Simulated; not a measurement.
# P8Cd4, r2SCAN: a self-consistent calculation at fixed positions

Program: an electronic-structure code (development build), plane waves with its own PAW datasets. The cell is strained, with displaced atoms. It was generated, and needn't be a real material.

## Input

Lengths are in Å, energies in eV and positions fractional. Keys for the starting density, mixing and convergence are left out.

```yaml
crystal:
  lattice:
    - [10.115108, -0.017177, 0.003776]
    - [-0.009383, 5.517428, -0.008698]
    - [0.001972, -0.008317, 5.30187]
  atoms:
    - { symbol: P, position: [0.012657, 0.263836, 0.915427] }
    - { symbol: P, position: [0.996365, 0.745321, 0.421366] }
    - { symbol: P, position: [0.506971, 0.779133, 0.471595] }
    - { symbol: P, position: [0.48904, 0.244824, 0.933489] }
    - { symbol: P, position: [0.107962, 0.448788, 0.619351] }
    - { symbol: P, position: [0.879108, 0.488847, 0.03486] }
    - { symbol: P, position: [0.37944, 0.961127, 0.031639] }
    - { symbol: P, position: [0.61644, 0.073638, 0.587213] }
    - { symbol: Cd, position: [0.141534, 0.133871, 0.253503] }
    - { symbol: Cd, position: [0.860388, 0.878682, 0.739985] }
    - { symbol: Cd, position: [0.357363, 0.54504, 0.82371] }
    - { symbol: Cd, position: [0.684306, 0.400046, 0.253371] }
kpoints:
  mp_grid: { grid: [2, 3, 4], shift: [0.0, 0.5, 0.5] }
magnetization:
  spin_polarized: false
scf:
  occupations: { method: fermi_dirac }
  lower_state_search: "off"
hamiltonian:
  pseudopotentials: { kind: paw }
  xc: r2scan
basis:
  ecutwfc: 500
```

## Result

- Free energy: -39143.8096 eV per cell, -3261.9841 eV per atom (its zero depends on the PAW datasets)
- Energy extrapolated to zero smearing: -39143.7981 eV per cell
- Valence electrons: 120
- k-points at the start of the run: 12
- Spin: not polarised

Electrons near each atom are the smooth valence density's integral over a sphere (radii in Å: P 1.39, Cd 1.40). The spheres may overlap, only waves up to 11 Å⁻¹ are summed, and the values aren't ionic charges.

| Atom | Electrons |
|---|---|
| P 1 | 5.24 |
| P 2 | 4.56 |
| P 3 | 4.51 |
| P 4 | 5.05 |
| P 5 | 4.73 |
| P 6 | 4.91 |
| P 7 | 4.68 |
| P 8 | 4.67 |
| Cd 9 | 18.80 |
| Cd 10 | 18.82 |
| Cd 11 | 18.93 |
| Cd 12 | 18.79 |

Long-wave Fourier components of the smooth valence density, as the integral over the cell of the density times exp(-iG·r), in electrons:

| h k l | d, Å | Re | Im |
|---|---|---|---|
| 1 0 0 | 10.115 | 4.75 | 2.25 |
| 0 1 0 | 5.517 | -6.50 | -8.48 |
| 0 0 1 | 5.302 | 6.84 | 1.87 |
| 2 0 0 | 5.058 | -6.58 | 4.07 |
| 1 -1 0 | 4.851 | 25.3 | 0.07 |
| 1 1 0 | 4.837 | 14.1 | 0.41 |
| 1 0 1 | 4.697 | -3.27 | -10.4 |
| 1 0 -1 | 4.694 | -6.81 | -5.00 |
| 0 1 -1 | 3.829 | 21.6 | -5.44 |
| 0 1 1 | 3.817 | -37.6 | -6.32 |
| 2 -1 0 | 3.735 | 41.8 | -9.62 |
| 2 1 0 | 3.722 | -27.0 | 1.00 |
| 2 0 1 | 3.661 | -51.4 | 23.7 |
| 2 0 -1 | 3.658 | 48.2 | 6.46 |

This state isn't known to be the ground state.
